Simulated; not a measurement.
# CsYb2F7, PBE: a self-consistent calculation at fixed positions

Program: an electronic-structure code (development build), plane waves with its own PAW datasets. The cell is a known structure type with other elements put in, then strained and with its atoms displaced. It was generated, and needn't be a real material.

## Input

Lengths are in Å, energies in eV and positions fractional. Keys for the starting density, mixing and convergence are left out.

```yaml
crystal:
  lattice:
    - [6.678381, 0.008626, 0.070358]
    - [0.005572, 4.395846, 0.028216]
    - [-2.817336, 0.034999, 5.897857]
  atoms:
    - { symbol: Cs, position: [0.493376, 0.511246, 0.981049] }
    - { symbol: Yb, position: [0.211287, 0.004805, 0.309244] }
    - { symbol: Yb, position: [0.828439, 0.003265, 0.744324] }
    - { symbol: F, position: [0.52066, 0.952664, 0.298804] }
    - { symbol: F, position: [0.441556, 0.974395, 0.644519] }
    - { symbol: F, position: [0.17221, 0.015399, 0.976097] }
    - { symbol: F, position: [0.841134, 0.004279, 0.04601] }
    - { symbol: F, position: [0.201137, 0.477562, 0.290334] }
    - { symbol: F, position: [0.752158, 0.572206, 0.69314] }
    - { symbol: F, position: [0.946886, 0.879801, 0.454231] }
kpoints:
  mp_grid: { grid: [3, 4, 3], shift: [0.0, 0.5, 0.5] }
magnetization:
  spin_polarized: false
scf:
  occupations: { method: fermi_dirac }
  lower_state_search: "off"
hamiltonian:
  pseudopotentials: { kind: paw }
  xc: pbe
basis:
  ecutwfc: 420
```

## Result

- Free energy: -38932.6017 eV per cell, -3893.2602 eV per atom (its zero depends on the PAW datasets)
- Energy extrapolated to zero smearing: -38932.2805 eV per cell
- Valence electrons: 106
- k-points at the start of the run: 18
- Spin: not polarised

Electrons near each atom are the smooth valence density's integral over a sphere (radii in Å: Cs 1.40, Yb 1.40, F 0.96). The spheres may overlap, only waves up to 11 Å⁻¹ are summed, and the values aren't ionic charges.

| Atom | Electrons |
|---|---|
| Cs 1 | 6.71 |
| Yb 2 | 22.22 |
| Yb 3 | 22.33 |
| F 4 | 6.71 |
| F 5 | 6.74 |
| F 6 | 6.78 |
| F 7 | 6.79 |
| F 8 | 6.74 |
| F 9 | 6.76 |
| F 10 | 6.66 |

Long-wave Fourier components of the smooth valence density, as its integral over the cell times exp(-iG·r), in electrons:

| h k l | d, Å | Re | Im |
|---|---|---|---|
| 1 0 0 | 6.056 | 10.7 | -1.46 |
| 0 0 1 | 5.927 | -5.52 | -2.01 |
| 1 0 -1 | 5.569 | 40.8 | 2.74 |
| 0 1 0 | 4.396 | 51.2 | 7.83 |
| 1 1 0 | 3.571 | 8.65 | -1.24 |
| 1 0 1 | 3.553 | -38.3 | 5.10 |
| 0 1 1 | 3.553 | -7.01 | -7.46 |
| 1 -1 0 | 3.544 | 19.0 | -1.43 |
| 0 1 -1 | 3.509 | -4.24 | -4.67 |
| 1 -1 -1 | 3.459 | 23.4 | 2.73 |
| 1 1 -1 | 3.442 | 27.5 | -3.33 |
| 2 0 -1 | 3.323 | 25.0 | -2.78 |
| 1 0 -2 | 3.259 | -19.7 | -7.99 |
| 2 0 0 | 3.028 | -22.1 | 9.48 |

This state isn't known to be the ground state.
